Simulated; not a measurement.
# FeF6Rb2As, revPBE: a self-consistent calculation at fixed positions

Program: an electronic-structure code (development build), plane waves with its own PAW datasets. The cell is a known structure type with other elements put in, at an estimated volume. It was generated, and needn't be a real material.

## Input

Lengths are in Å, energies in eV and positions fractional. Keys for the starting density, mixing and convergence are left out.

```yaml
crystal:
  lattice:
    - [0.0, 4.189614, 4.189614]
    - [4.189614, 0.0, 4.189614]
    - [4.189614, 4.189614, 0.0]
  atoms:
    - { symbol: Fe, position: [0.0, 0.0, 0.0] }
    - { symbol: F, position: [0.7716, 0.2284, 0.2284] }
    - { symbol: F, position: [0.2284, 0.7716, 0.2284] }
    - { symbol: F, position: [0.2284, 0.7716, 0.7716] }
    - { symbol: F, position: [0.7716, 0.2284, 0.7716] }
    - { symbol: F, position: [0.2284, 0.2284, 0.7716] }
    - { symbol: F, position: [0.7716, 0.7716, 0.2284] }
    - { symbol: Rb, position: [0.25, 0.25, 0.25] }
    - { symbol: Rb, position: [0.75, 0.75, 0.75] }
    - { symbol: As, position: [0.5, 0.5, 0.5] }
kpoints:
  mp_grid: { grid: [4, 4, 4], shift: [0.0, 0.0, 0.0] }
magnetization:
  spin_polarized: false
scf:
  occupations: { method: cold, width: 0.1441 }
  lower_state_search: "off"
hamiltonian:
  pseudopotentials: { kind: paw }
  xc: revpbe
basis:
  ecutwfc: 420
```

## Result

- Free energy: -20749.1865 eV per cell, -2074.9186 eV per atom (its zero depends on the PAW datasets)
- Energy extrapolated to zero smearing: -20749.2187 eV per cell
- Valence electrons: 91
- k-points at the start of the run: 8
- Spin: not polarised

Electrons near each atom are the smooth valence density's integral over a sphere (radii in Å: Fe 1.40, F 0.96, Rb 1.40, As 1.40). The spheres may overlap, only waves up to 11 Å⁻¹ are summed, and the values aren't ionic charges.

| Atom | Electrons |
|---|---|
| Fe 1 | 16.67 |
| F 2 | 6.71 |
| F 3 | 6.71 |
| F 4 | 6.71 |
| F 5 | 6.71 |
| F 6 | 6.71 |
| F 7 | 6.71 |
| Rb 8 | 7.48 |
| Rb 9 | 7.48 |
| As 10 | 13.53 |

Long-wave Fourier components of the smooth valence density, as its integral over the cell times exp(-iG·r), in electrons:

| h k l | d, Å | Re | Im |
|---|---|---|---|
| 0 0 1 | 4.838 | 6.59 | 0.00 |
| 0 1 0 | 4.838 | 6.59 | 0.00 |
| 1 0 0 | 4.838 | 6.59 | 0.00 |
| 1 1 1 | 4.838 | 6.59 | 0.00 |
| 0 1 1 | 4.190 | 26.1 | 0.00 |
| 1 0 1 | 4.190 | 26.1 | 0.00 |
| 1 1 0 | 4.190 | 26.1 | 0.00 |
| 1 2 1 | 2.962 | 19.2 | 0.00 |
| 2 1 1 | 2.962 | 19.2 | 0.00 |
| 0 1 -1 | 2.962 | 19.2 | 0.00 |
| 1 0 -1 | 2.962 | 19.2 | 0.00 |
| 1 1 2 | 2.962 | 19.2 | 0.00 |
| 1 -1 0 | 2.962 | 19.2 | 0.00 |
| 0 1 2 | 2.526 | 0.21 | 0.00 |

This state isn't known to be the ground state.
